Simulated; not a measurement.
# Cs2NaVO6, PBE: a self-consistent calculation at fixed positions

Program: an electronic-structure code (development build), plane waves with its own PAW datasets. The cell is a slab in vacuum. It was generated, and needn't be a real material.

## Input

Lengths are in Å, energies in eV and positions fractional. Keys for the starting density, mixing and convergence are left out.

```yaml
crystal:
  lattice:
    - [6.390762, 0.0, 0.0]
    - [3.096639, -5.500675, 0.0]
    - [0.0, 0.0, 15.837333]
  atoms:
    - { symbol: Cs, position: [0.254953, 0.24258, 0.042059] }
    - { symbol: Cs, position: [0.532323, 0.558976, 0.199599] }
    - { symbol: Na, position: [0.173558, 0.251879, 0.293254] }
    - { symbol: V, position: [0.884799, 0.883388, 0.132348] }
    - { symbol: O, position: [0.002138, 0.551886, 0.195403] }
    - { symbol: O, position: [0.542372, 0.06007, 0.187133] }
    - { symbol: O, position: [0.713009, 0.184016, 0.055667] }
    - { symbol: O, position: [0.174545, 0.759547, 0.019274] }
    - { symbol: O, position: [0.68973, 0.72248, 0.054256] }
    - { symbol: O, position: [0.999136, 0.049726, 0.210071] }
kpoints:
  mp_grid: { grid: [3, 3, 1], shift: [0.5, 0.5, 0.0] }
magnetization:
  spin_polarized: false
scf:
  occupations: { method: fermi_dirac }
  lower_state_search: "off"
hamiltonian:
  pseudopotentials: { kind: paw }
  xc: pbe
basis:
  ecutwfc: 420
```

## Result

- Free energy: -19136.3054 eV per cell, -1913.6305 eV per atom (its zero depends on the PAW datasets)
- Energy extrapolated to zero smearing: -19136.0026 eV per cell
- Valence electrons: 76
- k-points at the start of the run: 5
- Spin: not polarised

Electrons near each atom are the smooth valence density's integral over a sphere (radii in Å: Cs 1.40, Na 1.40, V 1.40, O 0.95). The spheres may overlap, only waves up to 11 Å⁻¹ are summed, and the values aren't ionic charges.

| Atom | Electrons |
|---|---|
| Cs 1 | 6.70 |
| Cs 2 | 6.70 |
| Na 3 | 8.21 |
| V 4 | 12.03 |
| O 5 | 5.43 |
| O 6 | 5.39 |
| O 7 | 5.33 |
| O 8 | 5.23 |
| O 9 | 5.26 |
| O 10 | 5.44 |

Long-wave Fourier components of the smooth valence density, as its integral over the cell times exp(-iG·r), in electrons:

| h k l | d, Å | Re | Im |
|---|---|---|---|
| 0 0 1 | 15.837 | 40.4 | -49.9 |
| 0 0 2 | 7.919 | -7.10 | -35.3 |
| 1 0 0 | 5.569 | 10.6 | 2.41 |
| 0 1 0 | 5.501 | 9.34 | -0.51 |
| 1 1 0 | 5.483 | -6.30 | 10.0 |
| 0 0 3 | 5.279 | -6.57 | -3.84 |
| 1 0 1 | 5.254 | 5.44 | -2.00 |
| 1 0 -1 | 5.254 | 0.52 | 15.3 |
| 0 1 1 | 5.196 | 4.03 | 0.98 |
| 0 1 -1 | 5.196 | 9.74 | 12.9 |
| 1 1 1 | 5.181 | 5.98 | 16.9 |
| 1 1 -1 | 5.181 | -3.98 | 5.01 |
| 1 0 2 | 4.555 | 9.19 | -1.58 |
| 1 0 -2 | 4.555 | -19.2 | 5.28 |

This state isn't known to be the ground state.
